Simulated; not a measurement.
# DyH2, PBEsol: a self-consistent calculation at fixed positions

Program: an electronic-structure code (development build), plane waves with its own PAW datasets. The cell is strained, with displaced atoms. It was generated, and needn't be a real material.

## Input

Lengths are in Å, energies in eV and positions fractional. Keys for the starting density, mixing and convergence are left out.

```yaml
crystal:
  lattice:
    - [-0.024224, 2.614065, 2.635645]
    - [2.594633, -0.021933, 2.633354]
    - [2.544329, 2.561469, 0.028371]
  atoms:
    - { symbol: Dy, position: [0.99347, 0.996346, 0.003484] }
    - { symbol: H, position: [0.248575, 0.245384, 0.258925] }
    - { symbol: H, position: [0.731259, 0.75614, 0.752197] }
kpoints:
  mp_grid: { grid: [6, 6, 6], shift: [0.5, 0.5, 0.0] }
magnetization:
  spin_polarized: false
scf:
  occupations: { method: fermi_dirac }
  lower_state_search: "off"
hamiltonian:
  pseudopotentials: { kind: paw }
  xc: pbesol
basis:
  ecutwfc: 420
```

## Result

- Free energy: -10526.2740 eV per cell, -3508.7580 eV per atom (its zero depends on the PAW datasets)
- Energy extrapolated to zero smearing: -10525.8940 eV per cell
- Valence electrons: 22
- k-points at the start of the run: 108
- Spin: not polarised

Electrons near each atom are the smooth valence density's integral over a sphere (radii in Å: Dy 1.40, H 0.66). The spheres may overlap, only waves up to 11 Å⁻¹ are summed, and the values aren't ionic charges.

| Atom | Electrons |
|---|---|
| Dy 1 | 17.94 |
| H 2 | 0.68 |
| H 3 | 0.68 |

Long-wave Fourier components of the smooth valence density, as the integral over the cell of the density times exp(-iG·r), in electrons:

| h k l | d, Å | Re | Im |
|---|---|---|---|
| 1 0 0 | 3.033 | 12.7 | 0.52 |
| 0 1 0 | 3.029 | 12.8 | 0.29 |
| 1 1 1 | 2.995 | 12.7 | 0.53 |
| 0 0 1 | 2.951 | 12.5 | -0.27 |
| 1 1 0 | 2.620 | 10.0 | 0.65 |
| 1 0 1 | 2.598 | 10.0 | 0.18 |
| 0 1 1 | 2.581 | 9.95 | 0.07 |
| 1 -1 0 | 1.858 | 8.72 | 0.20 |
| 2 1 1 | 1.856 | 8.68 | 0.73 |
| 1 2 1 | 1.848 | 8.64 | 0.53 |
| 0 1 -1 | 1.834 | 8.55 | 0.37 |
| 1 0 -1 | 1.829 | 8.51 | 0.56 |
| 1 1 2 | 1.805 | 8.35 | 0.14 |
| 2 0 1 | 1.583 | 6.15 | 0.37 |

This state isn't known to be the ground state. Spin polarisation was switched off, and a magnetic state may lie much lower.
